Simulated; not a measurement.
# SrZn4As3, r2SCAN: a self-consistent calculation at fixed positions

Program: an electronic-structure code (development build), plane waves with its own PAW datasets. The cell is a crystal's, with a point defect. It was generated, and needn't be a real material.

## Input

Lengths are in Å, energies in eV and positions fractional. Keys for the starting density, mixing and convergence are left out.

```yaml
crystal:
  lattice:
    - [3.989257, -0.004403, 0.004051]
    - [-0.004403, 3.976455, -0.008416]
    - [0.010057, -0.020891, 9.914901]
  atoms:
    - { symbol: Sr, position: [0.974509, 0.005373, 0.484468] }
    - { symbol: Zn, position: [0.006314, 0.460982, 0.155407] }
    - { symbol: As, position: [0.521684, 0.056541, 0.157723] }
    - { symbol: Zn, position: [0.045984, 0.499363, 0.836589] }
    - { symbol: Zn, position: [0.501309, 0.972459, 0.834892] }
    - { symbol: As, position: [0.533098, 0.605072, 0.28438] }
    - { symbol: Zn, position: [0.614119, 0.482848, 0.725455] }
    - { symbol: As, position: [0.935151, 0.977568, 0.009302] }
kpoints:
  mp_grid: { grid: [5, 5, 2], shift: [0.0, 0.5, 0.5] }
magnetization:
  spin_polarized: false
scf:
  occupations: { method: fermi_dirac, width: 0.0118 }
  lower_state_search: "off"
hamiltonian:
  pseudopotentials: { kind: paw }
  xc: r2scan
basis:
  ecutwfc: 500
```

## Result

- Free energy: -31448.6747 eV per cell, -3931.0843 eV per atom (its zero depends on the PAW datasets)
- Energy extrapolated to zero smearing: -31448.6738 eV per cell
- Valence electrons: 103
- k-points at the start of the run: 25
- Spin: not polarised

Electrons near each atom are the smooth valence density's integral over a sphere (radii in Å: Sr 1.40, Zn 1.40, As 1.40). The spheres may overlap, only waves up to 11 Å⁻¹ are summed, and the values aren't ionic charges.

| Atom | Electrons |
|---|---|
| Sr 1 | 7.97 |
| Zn 2 | 11.67 |
| As 3 | 14.66 |
| Zn 4 | 11.61 |
| Zn 5 | 11.51 |
| As 6 | 14.53 |
| Zn 7 | 11.75 |
| As 8 | 14.53 |

Long-wave Fourier components of the smooth valence density, as its integral over the cell times exp(-iG·r), in electrons:

| h k l | d, Å | Re | Im |
|---|---|---|---|
| 0 0 1 | 9.915 | 26.6 | -6.03 |
| 0 0 2 | 4.957 | -20.7 | -0.97 |
| 1 0 0 | 3.989 | -4.52 | 13.0 |
| 0 1 0 | 3.976 | 0.23 | 2.90 |
| 1 0 1 | 3.704 | 7.04 | 5.37 |
| 1 0 -1 | 3.698 | 7.59 | -2.62 |
| 0 1 -1 | 3.696 | 8.19 | 0.90 |
| 0 1 1 | 3.685 | 11.0 | -5.35 |
| 0 0 3 | 3.305 | -20.7 | -5.62 |
| 1 0 2 | 3.111 | 34.7 | -3.23 |
| 0 1 -2 | 3.108 | 38.8 | 0.34 |
| 1 0 -2 | 3.105 | 26.3 | -0.45 |
| 0 1 2 | 3.095 | 20.2 | -4.48 |
| 1 -1 0 | 2.819 | -5.27 | 5.63 |

This state isn't known to be the ground state.
